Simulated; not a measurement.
# GeS4SrLi2, a composed functional: a self-consistent calculation at fixed positions

Program: an electronic-structure code (development build), plane waves with its own PAW datasets. The cell matches entry 1550651 of the Crystallography Open Database, at 0.977 times its volume per atom.

## Input

Lengths are in Å, energies in eV and positions fractional. Keys for the starting density, mixing and convergence are left out.

```yaml
crystal:
  lattice:
    - [-3.245288, 3.245288, 3.845036]
    - [3.245288, -3.245288, 3.845036]
    - [3.245288, 3.245288, -3.845036]
  atoms:
    - { symbol: Ge, position: [0.5, 0.5, 0.0] }
    - { symbol: S, position: [0.14205, 0.53335, 0.0] }
    - { symbol: S, position: [0.46665, 0.46665, 0.6087] }
    - { symbol: S, position: [0.53335, 0.14205, 0.0] }
    - { symbol: S, position: [0.85795, 0.85795, 0.3913] }
    - { symbol: Sr, position: [0.0, 0.0, 0.0] }
    - { symbol: Li, position: [0.75, 0.25, 0.5] }
    - { symbol: Li, position: [0.25, 0.75, 0.5] }
kpoints:
  mp_grid: { grid: [2, 2, 3], shift: [0, 0, 0] }
magnetization:
  spin_polarized: false
scf:
  occupations: { method: methfessel_paxton, width: 0.2805 }
hamiltonian:
  pseudopotentials: { kind: paw }
  xc:
    exchange: pbe
    correlation: pbe
    exx: [{ coeff: 0.352, omega: 0.823 }, { coeff: 0.067 }]
basis:
  ecutwfc: 420
```

## Result

The hybrid ran on the mesh above. Its free energy and density were then corrected to a 4×4×4 mesh, by adding the change that a PBE run showed between the two meshes.

- Free energy: -11874.1162 eV per cell, -1484.2645 eV per atom (its zero depends on the PAW datasets)
- Valence electrons: 54
- k-points at the start of the run: 6
- Spin: not polarised

Electrons near each atom are the smooth valence density's integral over a sphere (radii in Å: Ge 1.40, S 1.32, Sr 1.40, Li 1.40). The spheres may overlap, only waves up to 11 Å⁻¹ are summed, and the values aren't ionic charges.

| Atom | Electrons |
|---|---|
| Ge 1 | 13.52 |
| S 2 | 5.46 |
| S 3 | 5.46 |
| S 4 | 5.46 |
| S 5 | 5.46 |
| Sr 6 | 7.99 |
| Li 7 | 2.87 |
| Li 8 | 2.87 |

Long-wave Fourier components of the smooth valence density, as its integral over the cell times exp(-iG·r), in electrons:

| h k l | d, Å | Re | Im |
|---|---|---|---|
| 1 0 -1 | 4.960 | -7.89 | 0.00 |
| 0 1 0 | 4.960 | -7.89 | 0.00 |
| 0 1 -1 | 4.960 | -7.89 | 0.00 |
| 1 0 0 | 4.960 | -7.89 | 0.00 |
| 0 0 1 | 4.590 | 15.6 | 0.00 |
| 1 -1 0 | 4.590 | 15.6 | 0.00 |
| 1 1 -1 | 3.845 | 5.68 | 0.00 |
| 1 -1 1 | 3.245 | 9.42 | 0.00 |
| 1 -1 -1 | 3.245 | 9.42 | 0.00 |
| 0 2 -1 | 2.947 | 17.2 | -8.28 |
| 1 1 0 | 2.947 | 17.2 | 8.28 |
| 1 1 -2 | 2.947 | 17.2 | 8.28 |
| 2 0 -1 | 2.947 | 17.2 | -8.28 |
| 2 -1 0 | 2.716 | -3.74 | 4.59 |

This state isn't known to be the ground state.
